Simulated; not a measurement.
# OsZnBa2O6, r2SCAN: a self-consistent calculation at fixed positions

Program: an electronic-structure code (development build), plane waves with its own PAW datasets. The cell is a known structure type with other elements put in, at an estimated volume. It was generated, and needn't be a real material.

## Input

Lengths are in Å, energies in eV and positions fractional. Keys for the starting density, mixing and convergence are left out.

```yaml
crystal:
  lattice:
    - [0.0, 4.05392554, 4.05392554]
    - [4.05392554, 0.0, 4.05392554]
    - [4.05392554, 4.05392554, 0.0]
  atoms:
    - { symbol: Os, position: [0.0, 0.0, 0.0], spin: 2.0 }
    - { symbol: Zn, position: [0.5, 0.5, 0.5] }
    - { symbol: Ba, position: [0.25, 0.25, 0.25] }
    - { symbol: Ba, position: [0.75, 0.75, 0.75] }
    - { symbol: O, position: [0.761474956, 0.238525044, 0.238525044] }
    - { symbol: O, position: [0.238525044, 0.761474956, 0.761474956] }
    - { symbol: O, position: [0.238525044, 0.761474956, 0.238525044] }
    - { symbol: O, position: [0.761474956, 0.238525044, 0.761474956] }
    - { symbol: O, position: [0.238525044, 0.238525044, 0.761474956] }
    - { symbol: O, position: [0.761474956, 0.761474956, 0.238525044] }
kpoints:
  mp_grid: { grid: [4, 4, 4], shift: [0.0, 0.0, 0.0] }
magnetization:
  spin_polarized: true
scf:
  occupations: { method: gaussian, width: 0.0317 }
hamiltonian:
  pseudopotentials: { kind: paw }
  xc: r2scan
basis:
  ecutwfc: 500
```

## Result

- Free energy: -30069.6063 eV per cell, -3006.9606 eV per atom (its zero depends on the PAW datasets)
- Energy extrapolated to zero smearing: -30069.6040 eV per cell
- Valence electrons: 84
- k-points at the start of the run: 8
- Spin: collinear
- Total spin moment of the cell: about 2.0 μB

Electrons near each atom are the smooth valence density's integral over a sphere (radii in Å: Os 1.40, Zn 1.40, Ba 1.40, O 0.95). The spheres may overlap, only waves up to 11 Å⁻¹ are summed, and the values aren't ionic charges. The spin moments are the program's own, from other spheres that don't overlap.

| Atom | Electrons | Spin moment, μB |
|---|---|---|
| Os 1 | 15.70 | 0.90 |
| Zn 2 | 11.38 | 0.01 |
| Ba 3 | 7.41 | 0.01 |
| Ba 4 | 7.41 | 0.01 |
| O 5 | 5.74 | 0.08 |
| O 6 | 5.74 | 0.08 |
| O 7 | 5.74 | 0.08 |
| O 8 | 5.74 | 0.08 |
| O 9 | 5.74 | 0.08 |
| O 10 | 5.74 | 0.08 |

Long-wave Fourier components of the smooth valence density, as its integral over the cell times exp(-iG·r), in electrons:

| h k l | d, Å | Re | Im |
|---|---|---|---|
| 0 0 1 | 4.681 | 4.41 | 0.00 |
| 0 1 0 | 4.681 | 4.41 | 0.00 |
| 1 0 0 | 4.681 | 4.41 | 0.00 |
| 1 1 1 | 4.681 | 4.41 | 0.00 |
| 0 1 1 | 4.054 | 20.6 | 0.00 |
| 1 0 1 | 4.054 | 20.6 | 0.00 |
| 1 1 0 | 4.054 | 20.6 | 0.00 |
| 0 1 -1 | 2.867 | 14.2 | 0.00 |
| 1 0 -1 | 2.867 | 14.2 | 0.00 |
| 1 1 2 | 2.867 | 14.2 | 0.00 |
| 1 2 1 | 2.867 | 14.2 | 0.00 |
| 1 -1 0 | 2.867 | 14.2 | 0.00 |
| 2 1 1 | 2.867 | 14.2 | 0.00 |
| 0 1 2 | 2.445 | -1.05 | 0.00 |

This state isn't known to be the ground state.
